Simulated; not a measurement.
# Cs2InNaF6Ba2YbTaO6, PBE: a self-consistent calculation at fixed positions

Program: an electronic-structure code (development build), plane waves with its own PAW datasets. The cell is a stack of two films. It was generated, and needn't be a real material.

## Input

Lengths are in Å, energies in eV and positions fractional. Keys for the starting density, mixing and convergence are left out.

```yaml
crystal:
  lattice:
    - [6.320517, 0.122747, 0.040647]
    - [3.053957, -5.12235, 0.219436]
    - [0.072443, -0.409766, 11.251777]
  atoms:
    - { symbol: Cs, position: [0.370024, 0.798327, 0.309947] }
    - { symbol: Cs, position: [0.702713, 0.136475, 0.065734] }
    - { symbol: In, position: [0.027924, 0.461309, 0.185285] }
    - { symbol: Na, position: [0.71295, 0.125447, 0.436021] }
    - { symbol: F, position: [0.892214, 0.311691, 0.303898] }
    - { symbol: F, position: [0.739899, 0.611844, 0.071824] }
    - { symbol: F, position: [0.198224, 0.610862, 0.073137] }
    - { symbol: F, position: [0.344942, 0.321698, 0.300044] }
    - { symbol: F, position: [0.892074, 0.753043, 0.300617] }
    - { symbol: F, position: [0.183056, 0.159349, 0.072387] }
    - { symbol: Ba, position: [0.271639, 0.035602, 0.60678] }
    - { symbol: Ba, position: [0.952525, 0.683153, 0.813017] }
    - { symbol: Yb, position: [0.627998, 0.353857, 0.720286] }
    - { symbol: Ta, position: [0.282865, 0.029972, 0.913563] }
    - { symbol: O, position: [0.791426, 0.00942, 0.598015] }
    - { symbol: O, position: [0.442602, 0.196203, 0.820278] }
    - { symbol: O, position: [0.433671, 0.72051, 0.831854] }
    - { symbol: O, position: [0.794964, 0.537022, 0.602717] }
    - { symbol: O, position: [0.245224, 0.544869, 0.59919] }
    - { symbol: O, position: [0.968761, 0.184091, 0.815076] }
kpoints:
  mp_grid: { grid: [4, 4, 2], shift: [0.0, 0.0, 0.0] }
magnetization:
  spin_polarized: false
scf:
  occupations: { method: fermi_dirac }
  lower_state_search: "off"
hamiltonian:
  pseudopotentials: { kind: paw }
  xc: pbe
basis:
  ecutwfc: 420
```

## Result

- Free energy: -62320.3267 eV per cell, -3116.0163 eV per atom (its zero depends on the PAW datasets)
- Energy extrapolated to zero smearing: -62320.1739 eV per cell
- Valence electrons: 175
- k-points at the start of the run: 20
- Spin: not polarised

Electrons near each atom are the smooth valence density's integral over a sphere (radii in Å: Cs 1.40, In 1.40, Na 1.40, F 0.96, Ba 1.40, Yb 1.40, Ta 1.40, O 0.95). The spheres may overlap, only waves up to 11 Å⁻¹ are summed, and the values aren't ionic charges.

| Atom | Electrons |
|---|---|
| Cs 1 | 6.70 |
| Cs 2 | 6.72 |
| In 3 | 11.89 |
| Na 4 | 8.65 |
| F 5 | 6.73 |
| F 6 | 6.72 |
| F 7 | 6.69 |
| F 8 | 6.69 |
| F 9 | 6.70 |
| F 10 | 6.79 |
| Ba 11 | 7.32 |
| Ba 12 | 7.35 |
| Yb 13 | 22.31 |
| Ta 14 | 11.65 |
| O 15 | 5.53 |
| O 16 | 5.68 |
| O 17 | 5.67 |
| O 18 | 5.45 |
| O 19 | 5.42 |
| O 20 | 5.66 |

Long-wave Fourier components of the smooth valence density, as its integral over the cell times exp(-iG·r), in electrons:

| h k l | d, Å | Re | Im |
|---|---|---|---|
| 0 0 1 | 11.227 | 8.88 | 15.2 |
| 0 0 2 | 5.613 | -29.0 | -9.57 |
| 1 0 0 | 5.490 | 0.94 | 7.14 |
| 1 1 0 | 5.295 | 2.58 | -0.83 |
| 0 1 0 | 5.170 | -12.1 | -25.1 |
| 1 0 -1 | 4.985 | 13.9 | 6.34 |
| 1 1 1 | 4.887 | -10.3 | 12.2 |
| 1 0 1 | 4.881 | -2.02 | -41.8 |
| 0 1 1 | 4.836 | 10.2 | 9.08 |
| 1 1 -1 | 4.697 | -18.7 | -40.4 |
| 0 1 -1 | 4.567 | -10.8 | -1.36 |
| 1 0 -2 | 3.978 | -4.19 | -1.48 |
| 1 1 2 | 3.954 | -3.91 | 0.60 |
| 0 1 2 | 3.954 | 22.9 | 34.6 |

This state isn't known to be the ground state.
